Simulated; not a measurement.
# Mn2DySi2, PBE +U: a self-consistent calculation at fixed positions

Program: an electronic-structure code (development build), plane waves with its own PAW datasets. The cell matches entry 1541355 of the Crystallography Open Database, at 0.973 times its volume per atom.

## Input

Lengths are in Å, energies in eV and positions fractional. Keys for the starting density, mixing and convergence are left out.

```yaml
crystal:
  lattice:
    - [-1.94014601, 1.94014601, 5.17240151]
    - [1.94014601, -1.94014601, 5.17240151]
    - [1.94014601, 1.94014601, -5.17240151]
  atoms:
    - { symbol: Mn, position: [0.75, 0.25, 0.5], spin: 4.5 }
    - { symbol: Mn, position: [0.25, 0.75, 0.5], spin: -4.5 }
    - { symbol: Dy, position: [0.0, 0.0, 0.0], spin: 5.0 }
    - { symbol: Si, position: [0.375, 0.375, 0.0] }
    - { symbol: Si, position: [0.625, 0.625, 0.0] }
kpoints:
  mp_grid: { grid: [5, 5, 7], shift: [0.5, 0.5, 0.5] }
magnetization:
  spin_polarized: true
scf:
  occupations: { method: fermi_dirac, width: 0.1031 }
hamiltonian:
  pseudopotentials: { kind: paw }
  xc: pbe
  hubbard:
    projectors: all-electron-ortho-atomic
    sites:
      - { species: Dy, l: f, u_eff: 3.77 }
      - { species: Mn, l: d, u_eff: 2.99 }
basis:
  ecutwfc: 420
```

## Result

- Free energy: -19672.2522 eV per cell, -3934.4504 eV per atom (its zero depends on the PAW datasets)
- Energy extrapolated to zero smearing: -19672.1939 eV per cell
- Valence electrons: 58
- k-points at the start of the run: 88 (the crystal's symmetry wasn't imposed)
- Spin: collinear
- Total spin moment of the cell: about 5.0 μB

Electrons near each atom are the smooth valence density's integral over a sphere (radii in Å: Mn 1.40, Dy 1.40, Si 1.40). The spheres may overlap, only waves up to 11 Å⁻¹ are summed, and the values aren't ionic charges. The spin moments are the program's own, from other spheres that don't overlap.

| Atom | Electrons | Spin moment, μB |
|---|---|---|
| Mn 1 | 14.87 | 3.21 |
| Mn 2 | 14.88 | -3.21 |
| Dy 3 | 17.81 | 4.97 |
| Si 4 | 3.90 | -0.01 |
| Si 5 | 3.90 | -0.01 |

Long-wave Fourier components of the smooth valence density, as its integral over the cell times exp(-iG·r), in electrons:

| h k l | d, Å | Re | Im |
|---|---|---|---|
| 1 1 -1 | 5.172 | -9.56 | 0.00 |
| 0 1 0 | 3.633 | 11.7 | 0.00 |
| 0 1 -1 | 3.633 | 11.7 | 0.00 |
| 1 0 0 | 3.633 | 11.7 | 0.00 |
| 1 0 -1 | 3.633 | 11.7 | 0.00 |
| 0 0 1 | 2.744 | -6.32 | 0.00 |
| 1 -1 0 | 2.744 | -6.32 | 0.00 |
| 2 2 -2 | 2.586 | 28.4 | 0.00 |
| 1 2 -2 | 2.578 | 12.0 | 0.00 |
| 1 2 -1 | 2.578 | 12.0 | 0.00 |
| 2 1 -2 | 2.578 | 12.0 | 0.00 |
| 2 1 -1 | 2.578 | 12.0 | 0.00 |
| 0 2 -1 | 2.424 | 28.2 | 0.00 |
| 1 1 0 | 2.424 | 28.2 | 0.00 |

This state isn't known to be the ground state. An open f shell has many self-consistent states, and a run often ends in a higher one.
